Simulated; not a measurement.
# Ni4CeCd, LDA: a self-consistent calculation at fixed positions

Program: an electronic-structure code (development build), plane waves with its own PAW datasets. The cell is strained, with displaced atoms. It was generated, and needn't be a real material.

## Input

Lengths are in Å, energies in eV and positions fractional. Keys for the starting density, mixing and convergence are left out.

```yaml
crystal:
  lattice:
    - [-0.119544, 3.380066, 3.633114]
    - [3.428179, -0.077247, 3.590816]
    - [3.360822, 3.270411, -0.00989]
  atoms:
    - { symbol: Ni, position: [0.62558, 0.669728, 0.627177], spin: 2, spin_axis: [-0.46804, -0.23043, 0.85314] }
    - { symbol: Ni, position: [0.096296, 0.619318, 0.65355], spin: 2, spin_axis: [0.46824, 0.06977, -0.88084] }
    - { symbol: Ni, position: [0.623425, 0.649601, 0.142536], spin: 2, spin_axis: [0.75694, -0.19989, -0.62217] }
    - { symbol: Ni, position: [0.626419, 0.135313, 0.614715], spin: 2, spin_axis: [-0.24492, 0.35628, -0.90171] }
    - { symbol: Ce, position: [0.263129, 0.239755, 0.241734], spin: 1, spin_axis: [0.50294, 0.60173, 0.62046] }
    - { symbol: Cd, position: [0.986195, 0.996363, 0.002249] }
kpoints:
  mp_grid: { grid: [5, 5, 5], shift: [0.5, 0.0, 0.0] }
magnetization:
  noncollinear: true
  spin_orbit: false
scf:
  occupations: { method: fermi_dirac, width: 0.0248 }
hamiltonian:
  pseudopotentials: { kind: paw }
  xc: lda
basis:
  ecutwfc: 420
```

## Result

- Free energy: -37610.7255 eV per cell, -6268.4543 eV per atom (its zero depends on the PAW datasets)
- Energy extrapolated to zero smearing: -37610.7238 eV per cell
- Valence electrons: 104
- k-points at the start of the run: 125
- Spin: spinor wavefunctions, with every site's spin moment under 0.01 μB

Electrons near each atom are the smooth valence density's integral over a sphere (radii in Å: Ni 1.38, Ce 1.40, Cd 1.40). The spheres may overlap, only waves up to 11 Å⁻¹ are summed, and the values aren't ionic charges.

| Atom | Electrons |
|---|---|
| Ni 1 | 18.00 |
| Ni 2 | 17.92 |
| Ni 3 | 17.97 |
| Ni 4 | 17.96 |
| Ce 5 | 9.60 |
| Cd 6 | 18.98 |

Long-wave Fourier components of the smooth valence density, as its integral over the cell times exp(-iG·r), in electrons:

| h k l | d, Å | Re | Im |
|---|---|---|---|
| 1 0 0 | 4.118 | -4.68 | 18.3 |
| 0 1 0 | 4.054 | -1.27 | 18.2 |
| 0 0 1 | 3.941 | -5.18 | 14.6 |
| 1 1 1 | 3.927 | -5.52 | -14.2 |
| 1 1 0 | 3.616 | 0.51 | 2.11 |
| 0 1 1 | 3.450 | 6.53 | -0.27 |
| 1 0 1 | 3.360 | 10.9 | 1.17 |
| 1 0 -1 | 2.514 | 15.6 | -5.88 |
| 1 2 1 | 2.479 | 15.5 | 5.29 |
| 1 -1 0 | 2.476 | 14.0 | 3.20 |
| 2 1 1 | 2.472 | 14.8 | -0.24 |
| 0 1 -1 | 2.451 | 13.8 | 1.96 |
| 1 1 2 | 2.344 | 14.7 | 7.93 |
| 2 1 0 | 2.182 | 24.7 | 19.3 |

This state isn't known to be the ground state. An open f shell has many self-consistent states, and a run often ends in a higher one.
